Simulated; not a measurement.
# H4Ti2Cd2, PBE: a self-consistent calculation at fixed positions

Program: an electronic-structure code (development build), plane waves with its own PAW datasets. The cell is a known structure type with other elements put in, at an estimated volume. It was generated, and needn't be a real material.

## Input

Lengths are in Å, energies in eV and positions fractional. Keys for the starting density, mixing and convergence are left out.

```yaml
crystal:
  lattice:
    - [5.194102, 0.0, 0.0]
    - [-0.636013, 5.14279, 0.0]
    - [0.0, 0.0, 3.127714]
  atoms:
    - { symbol: H, position: [0.0, 0.0, 0.0] }
    - { symbol: Ti, position: [0.274, 0.231, 0.5] }
    - { symbol: Ti, position: [0.726, 0.769, 0.5] }
    - { symbol: H, position: [0.5, 0.0, 0.0] }
    - { symbol: H, position: [0.0, 0.5, 0.5] }
    - { symbol: H, position: [0.5, 0.5, 0.0] }
    - { symbol: Cd, position: [0.2, 0.736, 0.0] }
    - { symbol: Cd, position: [0.8, 0.264, 0.0] }
kpoints:
  mp_grid: { grid: [4, 4, 6], shift: [0.0, 0.5, 0.0] }
magnetization:
  spin_polarized: false
scf:
  occupations: { method: fermi_dirac }
  lower_state_search: "off"
hamiltonian:
  pseudopotentials: { kind: paw }
  xc: pbe
basis:
  ecutwfc: 420
```

## Result

- Free energy: -21569.3104 eV per cell, -2696.1638 eV per atom (its zero depends on the PAW datasets)
- Energy extrapolated to zero smearing: -21569.2441 eV per cell
- Valence electrons: 68
- k-points at the start of the run: 32
- Spin: not polarised

Electrons near each atom are the smooth valence density's integral over a sphere (radii in Å: H 0.66, Ti 1.40, Cd 1.40). The spheres may overlap, only waves up to 11 Å⁻¹ are summed, and the values aren't ionic charges.

| Atom | Electrons |
|---|---|
| H 1 | 0.67 |
| Ti 2 | 10.79 |
| Ti 3 | 10.79 |
| H 4 | 0.63 |
| H 5 | 0.65 |
| H 6 | 0.61 |
| Cd 7 | 19.06 |
| Cd 8 | 19.06 |

Long-wave Fourier components of the smooth valence density, as its integral over the cell times exp(-iG·r), in electrons:

| h k l | d, Å | Re | Im |
|---|---|---|---|
| 1 0 0 | 5.155 | 7.68 | 0.00 |
| 0 1 0 | 5.143 | -0.68 | 0.00 |
| 1 -1 0 | 3.887 | -13.5 | 0.00 |
| 1 1 0 | 3.436 | 10.7 | 0.00 |
| 0 0 1 | 3.128 | 13.9 | 0.00 |
| 1 0 1 | 2.674 | 8.43 | 0.00 |
| 1 0 -1 | 2.674 | 8.43 | 0.00 |
| 0 1 1 | 2.672 | -2.57 | 0.00 |
| 0 1 -1 | 2.672 | -2.57 | 0.00 |
| 2 0 0 | 2.577 | -29.3 | 0.00 |
| 0 2 0 | 2.571 | -33.7 | 0.00 |
| 1 -1 1 | 2.437 | -32.7 | 0.00 |
| 1 -1 -1 | 2.437 | -32.7 | 0.00 |
| 2 -1 0 | 2.427 | -16.6 | 0.00 |

This state isn't known to be the ground state.
